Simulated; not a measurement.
# CdSbPd, r2SCAN: a self-consistent calculation at fixed positions

Program: an electronic-structure code (development build), plane waves with its own PAW datasets. The cell is a known structure type with other elements put in, then strained and with its atoms displaced. It was generated, and needn't be a real material.

## Input

Lengths are in Å, energies in eV and positions fractional. Keys for the starting density, mixing and convergence are left out.

```yaml
crystal:
  lattice:
    - [-0.030823, 3.048697, 3.070449]
    - [3.038176, -0.017798, 3.057424]
    - [3.04513, 3.042626, -0.024752]
  atoms:
    - { symbol: Cd, position: [0.519957, 0.553374, 0.430097] }
    - { symbol: Sb, position: [0.022081, 0.011761, 0.926983] }
    - { symbol: Pd, position: [0.169781, 0.31785, 0.289487] }
kpoints:
  mp_grid: { grid: [5, 5, 5], shift: [0.0, 0.5, 0.0] }
magnetization:
  spin_polarized: false
scf:
  occupations: { method: fermi_dirac }
  lower_state_search: "off"
hamiltonian:
  pseudopotentials: { kind: paw }
  xc: r2scan
basis:
  ecutwfc: 500
```

## Result

- Free energy: -21752.3290 eV per cell, -7250.7763 eV per atom (its zero depends on the PAW datasets)
- Energy extrapolated to zero smearing: -21752.3148 eV per cell
- Valence electrons: 53
- k-points at the start of the run: 63
- Spin: not polarised

Electrons near each atom are the smooth valence density's integral over a sphere (radii in Å: Cd 1.40, Sb 1.40, Pd 1.40). The spheres may overlap, only waves up to 11 Å⁻¹ are summed, and the values aren't ionic charges.

| Atom | Electrons |
|---|---|
| Cd 1 | 19.07 |
| Sb 2 | 13.45 |
| Pd 3 | 17.95 |

Long-wave Fourier components of the smooth valence density, as its integral over the cell times exp(-iG·r), in electrons:

| h k l | d, Å | Re | Im |
|---|---|---|---|
| 1 0 0 | 3.556 | 1.60 | -11.0 |
| 0 0 1 | 3.546 | -7.71 | -14.6 |
| 0 1 0 | 3.536 | -9.43 | -7.79 |
| 1 1 1 | 3.508 | -2.86 | 15.6 |
| 1 1 0 | 3.076 | 9.21 | -8.95 |
| 0 1 1 | 3.057 | 12.7 | 12.2 |
| 1 0 1 | 3.054 | 10.0 | 4.04 |
| 1 0 -1 | 2.182 | 20.1 | -3.37 |
| 0 1 -1 | 2.172 | 21.0 | -11.8 |
| 1 -1 0 | 2.169 | 21.3 | 8.35 |
| 2 1 1 | 2.163 | 24.2 | 1.91 |
| 1 2 1 | 2.155 | 22.5 | -7.06 |
| 1 1 2 | 2.152 | 21.5 | 4.85 |
| 1 1 -1 | 1.860 | 1.06 | -2.92 |

This state isn't known to be the ground state.
